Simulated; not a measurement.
# Lu4V4Sr4, PBE with spin-orbit coupling: a self-consistent calculation at fixed positions

Program: an electronic-structure code (development build), plane waves with its own PAW datasets. The cell is a known structure type with other elements put in, at an estimated volume. It was generated, and needn't be a real material.

## Input

Lengths are in Å, energies in eV and positions fractional. Keys for the starting density, mixing and convergence are left out.

```yaml
crystal:
  lattice:
    - [7.184021, 0.0, 0.0]
    - [0.0, 4.299381, 0.0]
    - [0.0, 0.0, 8.827302]
  atoms:
    - { symbol: Lu, position: [0.03837, 0.25, 0.82488] }
    - { symbol: Lu, position: [0.46163, 0.75, 0.32488] }
    - { symbol: Lu, position: [0.53837, 0.25, 0.67512] }
    - { symbol: Lu, position: [0.96163, 0.75, 0.17512] }
    - { symbol: V, position: [0.14215, 0.25, 0.44103] }
    - { symbol: V, position: [0.35785, 0.75, 0.94103] }
    - { symbol: V, position: [0.64215, 0.25, 0.05897] }
    - { symbol: V, position: [0.85785, 0.75, 0.55897] }
    - { symbol: Sr, position: [0.74589, 0.25, 0.36541] }
    - { symbol: Sr, position: [0.75411, 0.75, 0.86541] }
    - { symbol: Sr, position: [0.24589, 0.25, 0.13459] }
    - { symbol: Sr, position: [0.25411, 0.75, 0.63459] }
kpoints:
  mp_grid: { grid: [3, 4, 2], shift: [0.5, 0.0, 0.0] }
magnetization:
  noncollinear: true
  spin_orbit: true
scf:
  occupations: { method: fermi_dirac, width: 0.0225 }
hamiltonian:
  pseudopotentials: { kind: paw_fr }
  xc: pbe
basis:
  ecutwfc: 420
```

## Result

- Free energy: -84812.2255 eV per cell, -7067.6855 eV per atom (its zero depends on the PAW datasets)
- Energy extrapolated to zero smearing: -84812.2126 eV per cell
- Valence electrons: 192
- k-points at the start of the run: 12
- Spin: spinor wavefunctions, with every site's spin moment under 0.01 μB

Electrons near each atom are the smooth valence density's integral over a sphere (radii in Å: Lu 1.40, V 1.40, Sr 1.40). The spheres may overlap, only waves up to 11 Å⁻¹ are summed, and the values aren't ionic charges.

| Atom | Electrons |
|---|---|
| Lu 1 | 22.94 |
| Lu 2 | 22.94 |
| Lu 3 | 22.94 |
| Lu 4 | 22.94 |
| V 5 | 11.95 |
| V 6 | 11.95 |
| V 7 | 11.95 |
| V 8 | 11.95 |
| Sr 9 | 8.49 |
| Sr 10 | 8.49 |
| Sr 11 | 8.49 |
| Sr 12 | 8.49 |

Long-wave Fourier components of the smooth valence density, as its integral over the cell times exp(-iG·r), in electrons:

| h k l | d, Å | Re | Im |
|---|---|---|---|
| 1 0 1 | 5.572 | 12.8 | 0.00 |
| 1 0 -1 | 5.572 | 12.8 | 0.00 |
| 0 0 2 | 4.414 | -20.9 | 0.00 |
| 0 1 1 | 3.865 | 37.3 | 0.00 |
| 0 1 -1 | 3.865 | -37.3 | 0.00 |
| 1 0 2 | 3.761 | 11.9 | 0.00 |
| 1 0 -2 | 3.761 | -11.9 | 0.00 |
| 2 0 0 | 3.592 | 36.4 | 0.00 |
| 1 1 1 | 3.404 | 4.37 | 0.00 |
| 1 1 -1 | 3.404 | 4.37 | 0.00 |
| 1 -1 1 | 3.404 | -4.37 | 0.00 |
| 1 -1 -1 | 3.404 | -4.37 | 0.00 |
| 2 0 1 | 3.327 | 16.6 | 0.00 |
| 2 0 -1 | 3.327 | -16.6 | 0.00 |

A later search on this cell and these settings reached a state 63 meV per atom lower, so the state above isn't the ground state.
